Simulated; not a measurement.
# Bi2Rb2F12, LDA: a self-consistent calculation at fixed positions

Program: an electronic-structure code (development build), plane waves with its own PAW datasets. The cell is a known structure type with other elements put in, at an estimated volume, with no exact symmetry. It was generated, and needn't be a real material.

## Input

Lengths are in Å, energies in eV and positions fractional. Keys for the starting density, mixing and convergence are left out.

```yaml
crystal:
  lattice:
    - [5.33079411, 0.00244339, -0.04993144]
    - [0.00244339, 5.28850913, 0.15593822]
    - [-0.09580918, 0.29921948, 10.50263891]
  atoms:
    - { symbol: Bi, position: [0.950529, 0.026252, 0.251548] }
    - { symbol: Bi, position: [0.02254, 0.994353, 0.759907] }
    - { symbol: Rb, position: [0.528753, 0.504439, 0.002402] }
    - { symbol: Rb, position: [0.466198, 0.535577, 0.51666] }
    - { symbol: F, position: [0.264645, 0.703926, 0.25764] }
    - { symbol: F, position: [0.719959, 0.699307, 0.721299] }
    - { symbol: F, position: [0.691305, 0.295693, 0.242355] }
    - { symbol: F, position: [0.249648, 0.28552, 0.750889] }
    - { symbol: F, position: [0.306391, 0.132639, 0.116675] }
    - { symbol: F, position: [0.098342, 0.755067, 0.885175] }
    - { symbol: F, position: [0.715072, 0.846057, 0.095566] }
    - { symbol: F, position: [0.905702, 0.264844, 0.889688] }
    - { symbol: F, position: [0.763115, 0.081151, 0.616029] }
    - { symbol: F, position: [0.881261, 0.747374, 0.390826] }
    - { symbol: F, position: [0.303429, 0.87386, 0.615396] }
    - { symbol: F, position: [0.11112, 0.32782, 0.397073] }
kpoints:
  mp_grid: { grid: [4, 4, 2], shift: [0.0, 0.5, 0.0] }
magnetization:
  spin_polarized: false
scf:
  occupations: { method: cold, width: 0.1633 }
  lower_state_search: "off"
hamiltonian:
  pseudopotentials: { kind: paw }
  xc: lda
basis:
  ecutwfc: 420
```

## Result

- Free energy: -40032.6853 eV per cell, -2502.0428 eV per atom (its zero depends on the PAW datasets)
- Energy extrapolated to zero smearing: -40032.6930 eV per cell
- Valence electrons: 132
- k-points at the start of the run: 16
- Spin: not polarised

Electrons near each atom are the smooth valence density's integral over a sphere (radii in Å: Bi 1.40, Rb 1.40, F 0.96). The spheres may overlap, only waves up to 11 Å⁻¹ are summed, and the values aren't ionic charges.

| Atom | Electrons |
|---|---|
| Bi 1 | 12.63 |
| Bi 2 | 13.25 |
| Rb 3 | 7.50 |
| Rb 4 | 7.51 |
| F 5 | 6.50 |
| F 6 | 6.57 |
| F 7 | 6.64 |
| F 8 | 6.67 |
| F 9 | 6.53 |
| F 10 | 6.76 |
| F 11 | 6.58 |
| F 12 | 6.62 |
| F 13 | 6.60 |
| F 14 | 6.61 |
| F 15 | 6.60 |
| F 16 | 6.52 |

Long-wave Fourier components of the smooth valence density, as its integral over the cell times exp(-iG·r), in electrons:

| h k l | d, Å | Re | Im |
|---|---|---|---|
| 0 0 1 | 10.488 | -0.34 | 1.69 |
| 1 0 0 | 5.330 | 20.1 | 1.80 |
| 0 1 0 | 5.282 | 16.9 | 2.81 |
| 0 0 2 | 5.244 | -25.4 | -2.32 |
| 0 1 1 | 4.831 | -1.04 | -0.57 |
| 1 0 -1 | 4.788 | -4.92 | -1.52 |
| 1 0 1 | 4.716 | 3.74 | 5.82 |
| 0 1 -1 | 4.611 | 4.18 | -6.86 |
| 0 1 2 | 3.834 | -18.8 | -12.9 |
| 1 0 -2 | 3.773 | -25.1 | -25.9 |
| 1 1 0 | 3.755 | 21.4 | 0.34 |
| 1 -1 0 | 3.749 | 26.2 | 6.18 |
| 1 0 2 | 3.704 | -18.4 | 26.9 |
| 0 1 -2 | 3.618 | -21.7 | 20.3 |

This state isn't known to be the ground state.
